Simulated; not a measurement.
# Pb8Sc4, a composed functional: a self-consistent calculation at fixed positions

Program: an electronic-structure code (development build), plane waves with its own PAW datasets. The cell is a known structure type with other elements put in, then strained and with its atoms displaced. It was generated, and needn't be a real material.

## Input

Lengths are in Å, energies in eV and positions fractional. Keys for the starting density, mixing and convergence are left out.

```yaml
crystal:
  lattice:
    - [2.937409, 5.322269, -0.140996]
    - [-3.302689, 5.533163, -0.042644]
    - [-0.161536, -0.174139, 10.127079]
  atoms:
    - { symbol: Pb, position: [0.027081, 0.944176, 0.997165] }
    - { symbol: Pb, position: [0.992315, 0.980443, 0.508032] }
    - { symbol: Pb, position: [0.8797, 0.770702, 0.249208] }
    - { symbol: Pb, position: [0.1776, 0.654474, 0.753661] }
    - { symbol: Pb, position: [0.336364, 0.844803, 0.259756] }
    - { symbol: Pb, position: [0.169517, 0.194114, 0.77527] }
    - { symbol: Pb, position: [0.784671, 0.345447, 0.269498] }
    - { symbol: Pb, position: [0.674037, 0.126929, 0.758541] }
    - { symbol: Sc, position: [0.361851, 0.316724, 0.047554] }
    - { symbol: Sc, position: [0.712432, 0.661843, 0.575754] }
    - { symbol: Sc, position: [0.354225, 0.354945, 0.405555] }
    - { symbol: Sc, position: [0.682518, 0.716402, 0.935381] }
kpoints:
  mp_grid: { grid: [4, 3, 2], shift: [0.5, 0.0, 0.0] }
magnetization:
  spin_polarized: false
scf:
  occupations: { method: fermi_dirac }
  lower_state_search: "off"
hamiltonian:
  pseudopotentials: { kind: paw }
  xc:
    exchange: { pbe: { weight: 1.0, kappa: 0.462, mu: 0.2261 } }
    correlation: lda
basis:
  ecutwfc: 420
```

## Result

- Free energy: -104555.7855 eV per cell, -8712.9821 eV per atom (its zero depends on the PAW datasets)
- Energy extrapolated to zero smearing: -104555.5584 eV per cell
- Valence electrons: 156
- k-points at the start of the run: 12
- Spin: not polarised

Electrons near each atom are the smooth valence density's integral over a sphere (radii in Å: Pb 1.40, Sc 1.40). The spheres may overlap, only waves up to 11 Å⁻¹ are summed, and the values aren't ionic charges.

| Atom | Electrons |
|---|---|
| Pb 1 | 12.19 |
| Pb 2 | 12.14 |
| Pb 3 | 12.18 |
| Pb 4 | 12.20 |
| Pb 5 | 12.17 |
| Pb 6 | 12.18 |
| Pb 7 | 12.17 |
| Pb 8 | 12.23 |
| Sc 9 | 9.36 |
| Sc 10 | 9.33 |
| Sc 11 | 9.38 |
| Sc 12 | 9.39 |

Long-wave Fourier components of the smooth valence density, as its integral over the cell times exp(-iG·r), in electrons:

| h k l | d, Å | Re | Im |
|---|---|---|---|
| 0 0 1 | 10.118 | 2.38 | 0.82 |
| 0 1 0 | 5.565 | 13.1 | 8.31 |
| 1 1 0 | 5.416 | 10.1 | 11.7 |
| 1 0 0 | 5.246 | 15.3 | 0.69 |
| 0 0 2 | 5.059 | -21.5 | 10.7 |
| 0 1 1 | 4.900 | 10.8 | 6.17 |
| 0 1 -1 | 4.853 | -2.60 | -5.11 |
| 1 1 -1 | 4.848 | 3.99 | 8.70 |
| 1 0 -1 | 4.746 | -7.15 | -8.29 |
| 1 1 1 | 4.705 | -13.4 | -3.77 |
| 1 0 1 | 4.573 | 3.50 | -1.68 |
| 0 1 2 | 3.765 | 10.4 | 2.72 |
| 1 1 -2 | 3.765 | 1.65 | 2.59 |
| 1 0 -2 | 3.727 | -2.65 | 3.40 |

This state isn't known to be the ground state.
